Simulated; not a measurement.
# Ir3SiCa2, a composed functional: a self-consistent calculation at fixed positions

Program: an electronic-structure code (development build), plane waves with its own PAW datasets. The system is an isolated atom, molecule or cluster in a periodic box.

## Input

Lengths are in Å, energies in eV and positions fractional. Keys for the starting density, mixing and convergence are left out.

```yaml
crystal:
  lattice:
    - [15.866268, 0.0, 0.0]
    - [0.0, 15.866268, 0.0]
    - [0.0, 0.0, 15.866268]
  atoms:
    - { symbol: Ir, position: [0.5, 0.5, 0.5] }
    - { symbol: Si, position: [0.558096686, 0.42486525, 0.616051765] }
    - { symbol: Ir, position: [0.656405125, 0.397861325, 0.508884132] }
    - { symbol: Ca, position: [0.461454747, 0.58319033, 0.664981457] }
    - { symbol: Ir, position: [0.356447739, 0.578804273, 0.508884132] }
    - { symbol: Ca, position: [0.354781239, 0.402247382, 0.567122073] }
kpoints:
  mp_grid: { grid: [1, 1, 1], shift: [0.0, 0.0, 0.0] }
magnetization:
  spin_polarized: false
scf:
  occupations: { method: fermi_dirac }
  lower_state_search: "off"
hamiltonian:
  pseudopotentials: { kind: paw }
  xc: { exchange: { rpbe: 0.76, b88: 0.24 }, correlation: pbe }
basis:
  ecutwfc: 420
```

## Result

- Free energy: -40136.6916 eV per cell, -6689.4486 eV per atom (its zero depends on the PAW datasets)
- Energy extrapolated to zero smearing: -40136.4924 eV per cell
- Valence electrons: 75
- k-points at the start of the run: 1
- Spin: not polarised

Electrons near each atom are the smooth valence density's integral over a sphere (radii in Å: Ir 1.40, Si 1.40, Ca 1.40). The spheres may overlap, only waves up to 11 Å⁻¹ are summed, and the values aren't ionic charges.

| Atom | Electrons |
|---|---|
| Ir 1 | 15.75 |
| Si 2 | 3.30 |
| Ir 3 | 15.63 |
| Ca 4 | 8.39 |
| Ir 5 | 15.67 |
| Ca 6 | 8.39 |

Long-wave Fourier components of the smooth valence density, as its integral over the cell times exp(-iG·r), in electrons:

| h k l | d, Å | Re | Im |
|---|---|---|---|
| 0 0 1 | 15.866 | -66.8 | 16.4 |
| 0 1 0 | 15.866 | -64.5 | -4.56 |
| 1 0 0 | 15.866 | -55.2 | -7.45 |
| 0 1 1 | 11.219 | 57.2 | -8.09 |
| 0 1 -1 | 11.219 | 58.0 | 19.3 |
| 1 0 1 | 11.219 | 52.0 | -7.29 |
| 1 0 -1 | 11.219 | 44.3 | 19.2 |
| 1 1 0 | 11.219 | 60.2 | 8.23 |
| 1 -1 0 | 11.219 | 36.2 | 5.95 |
| 1 1 1 | 9.160 | -55.6 | 3.46 |
| 1 1 -1 | 9.160 | -51.7 | -19.9 |
| 1 -1 1 | 9.160 | -35.3 | 7.15 |
| 1 -1 -1 | 9.160 | -26.4 | -14.1 |
| 0 0 2 | 7.933 | 49.2 | -21.2 |

This state isn't known to be the ground state.
